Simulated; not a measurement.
# K4Pt6Zr2, r2SCAN with spin-orbit coupling: a self-consistent calculation at fixed positions

Program: an electronic-structure code (development build), plane waves with its own PAW datasets. The cell is a known structure type with other elements put in, at an estimated volume. It was generated, and needn't be a real material.

## Input

Lengths are in Å, energies in eV and positions fractional. Keys for the starting density, mixing and convergence are left out.

```yaml
crystal:
  lattice:
    - [3.510516, 5.861287, 0.0]
    - [3.510516, -5.861287, 0.0]
    - [2.689342, 0.0, -6.493282]
  atoms:
    - { symbol: K, position: [0.733, 0.267, 0.75] }
    - { symbol: K, position: [0.267, 0.733, 0.25] }
    - { symbol: Pt, position: [0.5, 0.0, 0.5] }
    - { symbol: Pt, position: [0.0, 0.5, 0.0] }
    - { symbol: Zr, position: [0.0919, 0.9081, 0.75] }
    - { symbol: Zr, position: [0.9081, 0.0919, 0.25] }
    - { symbol: Pt, position: [0.8394, 0.6762, 0.5221] }
    - { symbol: Pt, position: [0.3238, 0.1606, 0.9779] }
    - { symbol: Pt, position: [0.1606, 0.3238, 0.4779] }
    - { symbol: Pt, position: [0.6762, 0.8394, 0.0221] }
    - { symbol: K, position: [0.4195, 0.5805, 0.75] }
    - { symbol: K, position: [0.5805, 0.4195, 0.25] }
kpoints:
  mp_grid: { grid: [3, 3, 3], shift: [0.5, 0.5, 0.5] }
magnetization:
  noncollinear: true
  spin_orbit: true
scf:
  occupations: { method: fermi_dirac, width: 0.0755 }
hamiltonian:
  pseudopotentials: { kind: paw_fr }
  xc: r2scan
basis:
  ecutwfc: 500
```

## Result

- Free energy: -89615.2123 eV per cell, -7467.9344 eV per atom (its zero depends on the PAW datasets)
- Energy extrapolated to zero smearing: -89615.2097 eV per cell
- Valence electrons: 168
- k-points at the start of the run: 10
- Spin: spinor wavefunctions, with every site's spin moment under 0.01 μB

Electrons near each atom are the smooth valence density's integral over a sphere (radii in Å: K 1.40, Pt 1.40, Zr 1.40). The spheres may overlap, only waves up to 11 Å⁻¹ are summed, and the values aren't ionic charges.

| Atom | Electrons |
|---|---|
| K 1 | 8.18 |
| K 2 | 8.18 |
| Pt 3 | 17.09 |
| Pt 4 | 17.09 |
| Zr 5 | 9.89 |
| Zr 6 | 9.89 |
| Pt 7 | 17.03 |
| Pt 8 | 17.03 |
| Pt 9 | 17.03 |
| Pt 10 | 17.03 |
| K 11 | 8.17 |
| K 12 | 8.17 |

Long-wave Fourier components of the smooth valence density, as its integral over the cell times exp(-iG·r), in electrons:

| h k l | d, Å | Re | Im |
|---|---|---|---|
| 1 -1 0 | 5.861 | 2.28 | 0.00 |
| 0 1 0 | 5.676 | 4.09 | 0.00 |
| 1 0 0 | 5.676 | 4.09 | 0.00 |
| 0 1 1 | 5.228 | -3.73 | 0.00 |
| 1 0 1 | 5.228 | 3.73 | 0.00 |
| 1 -1 1 | 4.351 | 13.0 | 0.00 |
| 1 -1 -1 | 4.351 | -13.0 | 0.00 |
| 0 1 -1 | 3.703 | 1.00 | 0.00 |
| 1 0 -1 | 3.703 | -1.00 | 0.00 |
| 1 -2 0 | 3.347 | 0.88 | 0.00 |
| 2 -1 0 | 3.347 | 0.88 | 0.00 |
| 0 1 2 | 3.341 | 13.7 | 0.00 |
| 1 0 2 | 3.341 | 13.7 | 0.00 |
| 1 -2 -1 | 3.248 | 35.9 | 0.00 |

This state isn't known to be the ground state.
